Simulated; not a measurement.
# Fe4C4O12, PBE: a self-consistent calculation at fixed positions

Program: an electronic-structure code (development build), plane waves with its own PAW datasets. The cell matches entry 9014367 of the Crystallography Open Database, at 1.048 times its volume per atom.

## Input

Lengths are in Å, energies in eV and positions fractional. Keys for the starting density, mixing and convergence are left out.

```yaml
crystal:
  lattice:
    - [2.20741457, 1.27445153, 4.2388942]
    - [-4.41482913, 2.54890305, 8.47778839]
    - [0.0, -2.54890305, 4.2388942]
  atoms:
    - { symbol: Fe, position: [0.0, 0.0, 0.0] }
    - { symbol: Fe, position: [0.0, 0.5, 0.0] }
    - { symbol: Fe, position: [0.5, 0.25, 0.5] }
    - { symbol: Fe, position: [0.5, 0.75, 0.5] }
    - { symbol: C, position: [0.25, 0.125, 0.25] }
    - { symbol: C, position: [0.25, 0.625, 0.25] }
    - { symbol: C, position: [0.75, 0.375, 0.75] }
    - { symbol: C, position: [0.75, 0.875, 0.75] }
    - { symbol: O, position: [0.5404, 0.4798, 0.25] }
    - { symbol: O, position: [0.5404, 0.9798, 0.25] }
    - { symbol: O, position: [0.25, 0.2702, 0.9596] }
    - { symbol: O, position: [0.25, 0.7702, 0.9596] }
    - { symbol: O, position: [0.9596, 0.125, 0.5404] }
    - { symbol: O, position: [0.9596, 0.625, 0.5404] }
    - { symbol: O, position: [0.4596, 0.0202, 0.75] }
    - { symbol: O, position: [0.4596, 0.5202, 0.75] }
    - { symbol: O, position: [0.75, 0.2298, 0.0404] }
    - { symbol: O, position: [0.75, 0.7298, 0.0404] }
    - { symbol: O, position: [0.0404, 0.375, 0.4596] }
    - { symbol: O, position: [0.0404, 0.875, 0.4596] }
kpoints:
  mp_grid: { grid: [5, 3, 5], shift: [0.0, 0.5, 0.0] }
magnetization:
  spin_polarized: false
scf:
  occupations: { method: fermi_dirac }
hamiltonian:
  pseudopotentials: { kind: paw }
  xc: pbe
basis:
  ecutwfc: 420
```

## Result

- Free energy: -25723.3739 eV per cell, -1286.1687 eV per atom (its zero depends on the PAW datasets)
- Energy extrapolated to zero smearing: -25723.3641 eV per cell
- Valence electrons: 152
- k-points at the start of the run: 24
- Spin: not polarised

Electrons near each atom are the smooth valence density's integral over a sphere (radii in Å: Fe 1.40, C 1.06, O 0.95). The spheres may overlap, only waves up to 11 Å⁻¹ are summed, and the values aren't ionic charges.

| Atom | Electrons |
|---|---|
| Fe 1 | 17.24 |
| Fe 2 | 17.24 |
| Fe 3 | 17.24 |
| Fe 4 | 17.24 |
| C 5 | 6.06 |
| C 6 | 6.06 |
| C 7 | 6.06 |
| C 8 | 6.06 |
| O 9 | 6.08 |
| O 10 | 6.08 |
| O 11 | 6.08 |
| O 12 | 6.08 |
| O 13 | 6.08 |
| O 14 | 6.08 |
| O 15 | 6.08 |
| O 16 | 6.08 |
| O 17 | 6.08 |
| O 18 | 6.08 |
| O 19 | 6.08 |
| O 20 | 6.08 |

Long-wave Fourier components of the smooth valence density, as its integral over the cell times exp(-iG·r), in electrons:

| h k l | d, Å | Re | Im |
|---|---|---|---|
| 1 2 0 | 3.277 | 29.7 | 0.00 |
| 0 2 1 | 3.277 | 29.7 | 0.00 |
| 1 0 1 | 3.277 | 29.7 | 0.00 |
| 2 2 1 | 2.445 | 53.9 | 0.00 |
| 1 2 2 | 2.445 | 53.9 | 0.00 |
| 1 4 1 | 2.445 | 53.9 | 0.00 |
| 1 0 -1 | 2.207 | 23.5 | 0.00 |
| 0 2 -1 | 2.207 | 23.5 | 0.00 |
| 1 -2 0 | 2.207 | 23.5 | 0.00 |
| 2 4 2 | 2.119 | -8.36 | 0.00 |
| 2 2 0 | 1.958 | 28.6 | 0.00 |
| 0 2 2 | 1.958 | -28.6 | 0.00 |
| 2 0 1 | 1.958 | -28.6 | 0.00 |
| 1 0 2 | 1.958 | 28.6 | 0.00 |

This state isn't known to be the ground state.
